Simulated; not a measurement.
# Y4Os8, PBE: a self-consistent calculation at fixed positions

Program: an electronic-structure code (development build), plane waves with its own PAW datasets. The cell is a known structure type with other elements put in, at an estimated volume. It was generated, and needn't be a real material.

## Input

Lengths are in Å, energies in eV and positions fractional. Keys for the starting density, mixing and convergence are left out.

```yaml
crystal:
  lattice:
    - [5.297799, 0.0, 0.0]
    - [-2.648899, 4.588032, 0.0]
    - [0.0, 0.0, 8.710875]
  atoms:
    - { symbol: "Y", position: [0.3333, 0.6667, 0.063] }
    - { symbol: "Y", position: [0.6666, 0.3333, 0.563] }
    - { symbol: "Y", position: [0.3333, 0.6667, 0.437] }
    - { symbol: "Y", position: [0.6667, 0.3334, 0.937] }
    - { symbol: Os, position: [0.833, 0.666, 0.25] }
    - { symbol: Os, position: [0.167, 0.833, 0.75] }
    - { symbol: Os, position: [0.334, 0.167, 0.25] }
    - { symbol: Os, position: [0.167, 0.334, 0.75] }
    - { symbol: Os, position: [0.833, 0.167, 0.25] }
    - { symbol: Os, position: [0.666, 0.833, 0.75] }
    - { symbol: Os, position: [0.0, 0.0, 0.0] }
    - { symbol: Os, position: [0.0, 0.0, 0.5] }
kpoints:
  mp_grid: { grid: [4, 4, 2], shift: [0.0, 0.0, 0.0] }
magnetization:
  spin_polarized: false
scf:
  occupations: { method: fermi_dirac }
  lower_state_search: "off"
hamiltonian:
  pseudopotentials: { kind: paw }
  xc: pbe
basis:
  ecutwfc: 420
```

## Result

- Free energy: -106474.6029 eV per cell, -8872.8836 eV per atom (its zero depends on the PAW datasets)
- Energy extrapolated to zero smearing: -106474.4062 eV per cell
- Valence electrons: 172
- k-points at the start of the run: 14
- Spin: not polarised

Electrons near each atom are the smooth valence density's integral over a sphere (radii in Å: Y 1.40, Os 1.40). The spheres may overlap, only waves up to 11 Å⁻¹ are summed, and the values aren't ionic charges.

| Atom | Electrons |
|---|---|
| Y 1 | 9.06 |
| Y 2 | 9.06 |
| Y 3 | 9.06 |
| Y 4 | 9.06 |
| Os 5 | 15.04 |
| Os 6 | 15.04 |
| Os 7 | 15.04 |
| Os 8 | 15.04 |
| Os 9 | 15.04 |
| Os 10 | 15.04 |
| Os 11 | 15.04 |
| Os 12 | 15.04 |

Long-wave Fourier components of the smooth valence density, as its integral over the cell times exp(-iG·r), in electrons:

| h k l | d, Å | Re | Im |
|---|---|---|---|
| 0 1 0 | 4.588 | 21.6 | 0.00 |
| 1 0 0 | 4.588 | 21.6 | 0.00 |
| 1 -1 0 | 4.588 | 21.5 | 0.00 |
| 0 0 2 | 4.355 | -27.3 | 0.00 |
| 1 0 1 | 4.059 | 10.7 | 0.00 |
| 1 0 -1 | 4.059 | -10.7 | 0.00 |
| 0 1 1 | 4.059 | -10.7 | 0.00 |
| 0 1 -1 | 4.059 | 10.7 | 0.00 |
| 1 -1 1 | 4.059 | -10.7 | 0.00 |
| 1 -1 -1 | 4.059 | 10.7 | 0.00 |
| 0 1 2 | 3.159 | 1.97 | 0.00 |
| 0 1 -2 | 3.159 | 1.97 | 0.00 |
| 1 0 2 | 3.159 | 1.97 | 0.00 |
| 1 0 -2 | 3.159 | 1.97 | 0.00 |

This state isn't known to be the ground state.
